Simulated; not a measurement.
# Sc2Ge2Te2, a composed functional: a self-consistent calculation at fixed positions

Program: an electronic-structure code (development build), plane waves with its own PAW datasets. The cell is a known structure type with other elements put in, at an estimated volume. It was generated, and needn't be a real material.

## Input

Lengths are in Å, energies in eV and positions fractional. Keys for the starting density, mixing and convergence are left out.

```yaml
crystal:
  lattice:
    - [0.0, 4.056069, 0.0]
    - [4.056069, 0.0, 0.0]
    - [2.028035, 2.028035, -8.694103]
  atoms:
    - { symbol: Sc, position: [0.123, 0.123, 0.754] }
    - { symbol: Sc, position: [0.877, 0.877, 0.246] }
    - { symbol: Ge, position: [0.5, 0.0, 0.0] }
    - { symbol: Ge, position: [0.0, 0.5, 0.0] }
    - { symbol: Te, position: [0.3123, 0.3123, 0.3754] }
    - { symbol: Te, position: [0.6877, 0.6877, 0.6246] }
kpoints:
  mp_grid: { grid: [5, 5, 2], shift: [0.5, 0.5, 0.5] }
magnetization:
  spin_polarized: false
scf:
  occupations: { method: fermi_dirac }
  lower_state_search: "off"
hamiltonian:
  pseudopotentials: { kind: paw }
  xc: { exchange: { b88: 0.79, rpbe: 0.21 }, correlation: pbesol }
basis:
  ecutwfc: 420
```

## Result

- Free energy: -26930.4574 eV per cell, -4488.4096 eV per atom (its zero depends on the PAW datasets)
- Energy extrapolated to zero smearing: -26930.3975 eV per cell
- Valence electrons: 82
- k-points at the start of the run: 15
- Spin: not polarised

Electrons near each atom are the smooth valence density's integral over a sphere (radii in Å: Sc 1.40, Ge 1.40, Te 1.40). The spheres may overlap, only waves up to 11 Å⁻¹ are summed, and the values aren't ionic charges.

| Atom | Electrons |
|---|---|
| Sc 1 | 9.40 |
| Sc 2 | 9.40 |
| Ge 3 | 12.77 |
| Ge 4 | 12.77 |
| Te 5 | 14.15 |
| Te 6 | 14.15 |

Long-wave Fourier components of the smooth valence density, as its integral over the cell times exp(-iG·r), in electrons:

| h k l | d, Å | Re | Im |
|---|---|---|---|
| 0 0 1 | 8.694 | 5.94 | 0.00 |
| 0 0 2 | 4.347 | 6.79 | 0.00 |
| 0 1 0 | 3.950 | 2.18 | 0.00 |
| 0 1 1 | 3.950 | 2.18 | 0.00 |
| 1 0 0 | 3.950 | 2.18 | 0.00 |
| 1 0 1 | 3.950 | 2.18 | 0.00 |
| 0 1 2 | 3.323 | 9.67 | 0.00 |
| 1 0 2 | 3.323 | 9.67 | 0.00 |
| 0 1 -1 | 3.323 | 9.68 | 0.00 |
| 1 0 -1 | 3.323 | 9.68 | 0.00 |
| 0 0 3 | 2.898 | 30.6 | 0.00 |
| 1 1 1 | 2.868 | 11.2 | 0.00 |
| 1 -1 0 | 2.868 | 11.2 | 0.00 |
| 1 1 0 | 2.724 | -30.1 | 0.00 |

This state isn't known to be the ground state.
